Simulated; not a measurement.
# B5, PBE: a self-consistent calculation at fixed positions

Program: an electronic-structure code (development build), plane waves with its own PAW datasets. The system is an isolated atom, molecule or cluster in a periodic box.

## Input

Lengths are in Å, energies in eV and positions fractional. Keys for the starting density, mixing and convergence are left out.

```yaml
crystal:
  lattice:
    - [12.301718, 0.0, 0.0]
    - [0.0, 11.81048, 0.0]
    - [0.0, 0.0, 11.598783]
  atoms:
    - { symbol: B, position: [0.516701676, 0.495974357, 0.523797209] }
    - { symbol: B, position: [0.383780931, 0.494708423, 0.529664936] }
    - { symbol: B, position: [0.445104008, 0.523524549, 0.407039666] }
    - { symbol: B, position: [0.456779913, 0.600256321, 0.592960334] }
    - { symbol: B, position: [0.616219069, 0.399743679, 0.559592838] }
kpoints:
  mp_grid: { grid: [1, 1, 1], shift: [0.0, 0.0, 0.0] }
magnetization:
  spin_polarized: true
scf:
  occupations: { method: gaussian, width: 0.1673 }
hamiltonian:
  pseudopotentials: { kind: paw }
  xc: pbe
basis:
  ecutwfc: 420
```

## Result

- Free energy: -764.8873 eV per cell, -152.9775 eV per atom (its zero depends on the PAW datasets)
- Energy extrapolated to zero smearing: -764.8865 eV per cell
- Valence electrons: 15
- k-points at the start of the run: 1
- Spin: collinear
- Total spin moment of the cell: about 1.0 μB

Electrons near each atom are the smooth valence density's integral over a sphere (radii in Å: B 1.15). The spheres may overlap, only waves up to 11 Å⁻¹ are summed, and the values aren't ionic charges. The spin moments are the program's own, from other spheres that don't overlap.

| Atom | Electrons | Spin moment, μB |
|---|---|---|
| B 1 | 3.48 | -0.06 |
| B 2 | 3.02 | 0.02 |
| B 3 | 2.70 | 0.30 |
| B 4 | 2.64 | 0.29 |
| B 5 | 2.17 | -0.24 |

Long-wave Fourier components of the smooth valence density, as its integral over the cell times exp(-iG·r), in electrons:

| h k l | d, Å | Re | Im |
|---|---|---|---|
| 1 0 0 | 12.302 | -12.5 | -1.50 |
| 0 1 0 | 11.810 | -13.1 | 0.36 |
| 0 0 1 | 11.599 | -12.9 | 1.94 |
| 1 1 0 | 8.520 | 12.5 | 0.97 |
| 1 -1 0 | 8.520 | 9.30 | 2.28 |
| 1 0 1 | 8.439 | 10.2 | -0.26 |
| 1 0 -1 | 8.439 | 11.2 | 2.75 |
| 0 1 1 | 8.275 | 11.2 | -1.48 |
| 0 1 -1 | 8.275 | 11.4 | 1.26 |
| 1 1 1 | 6.866 | -10.1 | 0.58 |
| 1 1 -1 | 6.866 | -11.4 | -2.55 |
| 1 -1 1 | 6.866 | -7.89 | -1.23 |
| 1 -1 -1 | 6.866 | -8.25 | -2.28 |
| 2 0 0 | 6.151 | 6.86 | 2.37 |

This state isn't known to be the ground state.
